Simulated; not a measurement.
# Au2Br6Cs2, PBE: a self-consistent calculation at fixed positions

Program: an electronic-structure code (development build), plane waves with its own PAW datasets. The cell is strained, with displaced atoms. It was generated, and needn't be a real material.

## Input

Lengths are in Å, energies in eV and positions fractional. Keys for the starting density, mixing and convergence are left out.

```yaml
crystal:
  lattice:
    - [0.002584, 7.733791, -0.003058]
    - [7.733568, 0.002584, -0.001431]
    - [3.869119, 3.870416, -5.635491]
  atoms:
    - { symbol: Au, position: [0.003767, 0.005318, 0.990264] }
    - { symbol: Au, position: [0.509226, 0.502826, 0.996426] }
    - { symbol: Br, position: [0.210076, 0.23356, 0.007326] }
    - { symbol: Br, position: [0.228844, 0.77977, 0.989705] }
    - { symbol: Br, position: [0.756186, 0.752987, 0.024622] }
    - { symbol: Br, position: [0.783221, 0.233046, 0.989937] }
    - { symbol: Br, position: [0.718937, 0.70158, 0.576495] }
    - { symbol: Br, position: [0.287271, 0.295832, 0.405996] }
    - { symbol: Cs, position: [0.749034, 0.230233, 0.500996] }
    - { symbol: Cs, position: [0.231124, 0.739296, 0.496967] }
kpoints:
  mp_grid: { grid: [3, 3, 3], shift: [0.5, 0.5, 0.5] }
magnetization:
  spin_polarized: false
scf:
  occupations: { method: fermi_dirac }
  lower_state_search: "off"
hamiltonian:
  pseudopotentials: { kind: paw }
  xc: pbe
basis:
  ecutwfc: 420
```

## Result

- Free energy: -54348.0420 eV per cell, -5434.8042 eV per atom (its zero depends on the PAW datasets)
- Energy extrapolated to zero smearing: -54348.0411 eV per cell
- Valence electrons: 98
- k-points at the start of the run: 14
- Spin: not polarised

Electrons near each atom are the smooth valence density's integral over a sphere (radii in Å: Au 1.40, Br 1.40, Cs 1.40). The spheres may overlap, only waves up to 11 Å⁻¹ are summed, and the values aren't ionic charges.

| Atom | Electrons |
|---|---|
| Au 1 | 17.89 |
| Au 2 | 17.95 |
| Br 3 | 6.09 |
| Br 4 | 6.10 |
| Br 5 | 6.06 |
| Br 6 | 6.11 |
| Br 7 | 6.18 |
| Br 8 | 6.23 |
| Cs 9 | 6.68 |
| Cs 10 | 6.68 |

Long-wave Fourier components of the smooth valence density, as its integral over the cell times exp(-iG·r), in electrons:

| h k l | d, Å | Re | Im |
|---|---|---|---|
| 1 0 1 | 6.378 | -0.37 | 1.08 |
| 0 1 1 | 6.377 | 0.01 | 0.14 |
| 0 1 0 | 6.375 | -0.66 | -0.27 |
| 1 0 0 | 6.374 | 1.90 | 0.78 |
| 0 0 1 | 5.633 | 32.3 | 0.37 |
| 1 1 1 | 5.470 | 31.2 | -3.00 |
| 1 -1 0 | 5.467 | 31.2 | 0.28 |
| 1 1 2 | 3.926 | 30.3 | 2.17 |
| 1 -1 1 | 3.924 | 30.5 | -0.52 |
| 1 1 0 | 3.923 | 29.8 | -2.21 |
| 1 -1 -1 | 3.922 | 29.8 | 0.50 |
| 2 0 1 | 3.867 | 29.3 | -0.60 |
| 0 2 1 | 3.867 | 28.8 | 2.34 |
| 1 0 2 | 3.379 | 8.65 | 1.90 |

This state isn't known to be the ground state.
